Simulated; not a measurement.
# As2F6, a composed functional: a self-consistent calculation at fixed positions

Program: an electronic-structure code (development build), plane waves with its own PAW datasets. The cell is a known structure type with other elements put in, at an estimated volume. It was generated, and needn't be a real material.

## Input

Lengths are in Å, energies in eV and positions fractional. Keys for the starting density, mixing and convergence are left out.

```yaml
crystal:
  lattice:
    - [2.356935, 3.552068, 0.0]
    - [2.356935, -3.552068, 0.0]
    - [0.0, 0.0, -6.913676]
  atoms:
    - { symbol: As, position: [0.2138, 0.7862, 0.75] }
    - { symbol: As, position: [0.7862, 0.2138, 0.25] }
    - { symbol: F, position: [0.6004, 0.7056, 0.75] }
    - { symbol: F, position: [0.7056, 0.6004, 0.25] }
    - { symbol: F, position: [0.0338, 0.4458, 0.9315] }
    - { symbol: F, position: [0.0338, 0.4458, 0.5685] }
    - { symbol: F, position: [0.4458, 0.0338, 0.0685] }
    - { symbol: F, position: [0.4458, 0.0338, 0.4315] }
kpoints:
  mp_grid: { grid: [5, 5, 3], shift: [0.0, 0.0, 0.5] }
magnetization:
  spin_polarized: false
scf:
  occupations: { method: fermi_dirac }
  lower_state_search: "off"
hamiltonian:
  pseudopotentials: { kind: paw }
  xc: { exchange: r2scan, correlation: pbesol }
basis:
  ecutwfc: 500
```

## Result

- Free energy: -14608.0424 eV per cell, -1826.0053 eV per atom (its zero depends on the PAW datasets)
- Energy extrapolated to zero smearing: -14608.0424 eV per cell
- Valence electrons: 72
- k-points at the start of the run: 18
- Spin: not polarised

Electrons near each atom are the smooth valence density's integral over a sphere (radii in Å: As 1.40, F 0.96). The spheres may overlap, only waves up to 11 Å⁻¹ are summed, and the values aren't ionic charges.

| Atom | Electrons |
|---|---|
| As 1 | 14.48 |
| As 2 | 14.48 |
| F 3 | 6.76 |
| F 4 | 6.76 |
| F 5 | 6.75 |
| F 6 | 6.75 |
| F 7 | 6.75 |
| F 8 | 6.75 |

Long-wave Fourier components of the smooth valence density, as the integral over the cell of the density times exp(-iG·r), in electrons:

| h k l | d, Å | Re | Im |
|---|---|---|---|
| 0 1 0 | 3.928 | -1.06 | 2.71 |
| 1 0 0 | 3.928 | -1.06 | 2.71 |
| 1 -1 0 | 3.552 | -29.8 | 0.00 |
| 0 0 2 | 3.457 | -17.6 | 0.00 |
| 0 1 1 | 3.415 | -22.0 | -6.12 |
| 0 1 -1 | 3.415 | 22.0 | 6.12 |
| 1 0 1 | 3.415 | 22.0 | 6.12 |
| 1 0 -1 | 3.415 | -22.0 | -6.12 |
| 1 -1 1 | 3.159 | -2.81 | 0.00 |
| 1 -1 -1 | 3.159 | 2.81 | 0.00 |
| 0 1 2 | 2.595 | 1.40 | -11.2 |
| 0 1 -2 | 2.595 | 1.40 | -11.2 |
| 1 0 2 | 2.595 | 1.40 | -11.2 |
| 1 0 -2 | 2.595 | 1.40 | -11.2 |

This state isn't known to be the ground state.
